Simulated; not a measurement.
# ZrSe2, r2SCAN: a self-consistent calculation at fixed positions

Program: an electronic-structure code (development build), plane waves with its own PAW datasets. The cell is strained, with displaced atoms. It was generated, and needn't be a real material.

## Input

Lengths are in Å, energies in eV and positions fractional. Keys for the starting density, mixing and convergence are left out.

```yaml
crystal:
  lattice:
    - [1.815389, 3.146852, 0.003093]
    - [-1.81876, 3.148799, 0.002907]
    - [0.000299, 0.005582, 5.849276]
  atoms:
    - { symbol: Zr, position: [0.085648, 0.962685, 0.998875] }
    - { symbol: Se, position: [0.295822, 0.394985, 0.301338] }
    - { symbol: Se, position: [0.714755, 0.626042, 0.765476] }
kpoints:
  mp_grid: { grid: [6, 6, 3], shift: [0.5, 0.5, 0.0] }
magnetization:
  spin_polarized: false
scf:
  occupations: { method: fermi_dirac, width: 0.0568 }
  lower_state_search: "off"
hamiltonian:
  pseudopotentials: { kind: paw }
  xc: r2scan
basis:
  ecutwfc: 500
```

## Result

- Free energy: -15155.1283 eV per cell, -5051.7094 eV per atom (its zero depends on the PAW datasets)
- Energy extrapolated to zero smearing: -15155.1282 eV per cell
- Valence electrons: 44
- k-points at the start of the run: 54
- Spin: not polarised

Electrons near each atom are the smooth valence density's integral over a sphere (radii in Å: Zr 1.40, Se 1.40). The spheres may overlap, only waves up to 11 Å⁻¹ are summed, and the values aren't ionic charges.

| Atom | Electrons |
|---|---|
| Zr 1 | 10.23 |
| Se 2 | 15.12 |
| Se 3 | 15.40 |

Long-wave Fourier components of the smooth valence density, as the integral over the cell of the density times exp(-iG·r), in electrons:

| h k l | d, Å | Re | Im |
|---|---|---|---|
| 0 0 1 | 5.849 | 6.42 | 0.67 |
| 0 1 0 | 3.149 | -10.8 | 2.58 |
| 1 1 0 | 3.148 | -4.27 | -0.87 |
| 1 0 0 | 3.146 | -0.37 | -3.01 |
| 0 0 2 | 2.925 | -13.4 | 8.65 |
| 1 1 1 | 2.774 | 23.6 | -7.50 |
| 0 1 1 | 2.774 | -6.38 | 4.57 |
| 1 0 1 | 2.772 | -14.2 | 1.91 |
| 0 1 -1 | 2.772 | 20.3 | 3.44 |
| 1 1 -1 | 2.770 | -12.1 | -3.54 |
| 1 0 -1 | 2.769 | 24.7 | 0.88 |
| 1 1 2 | 2.145 | 7.22 | -3.04 |
| 0 1 2 | 2.144 | 16.4 | -5.92 |
| 1 0 2 | 2.143 | 9.90 | -5.18 |

This state isn't known to be the ground state.
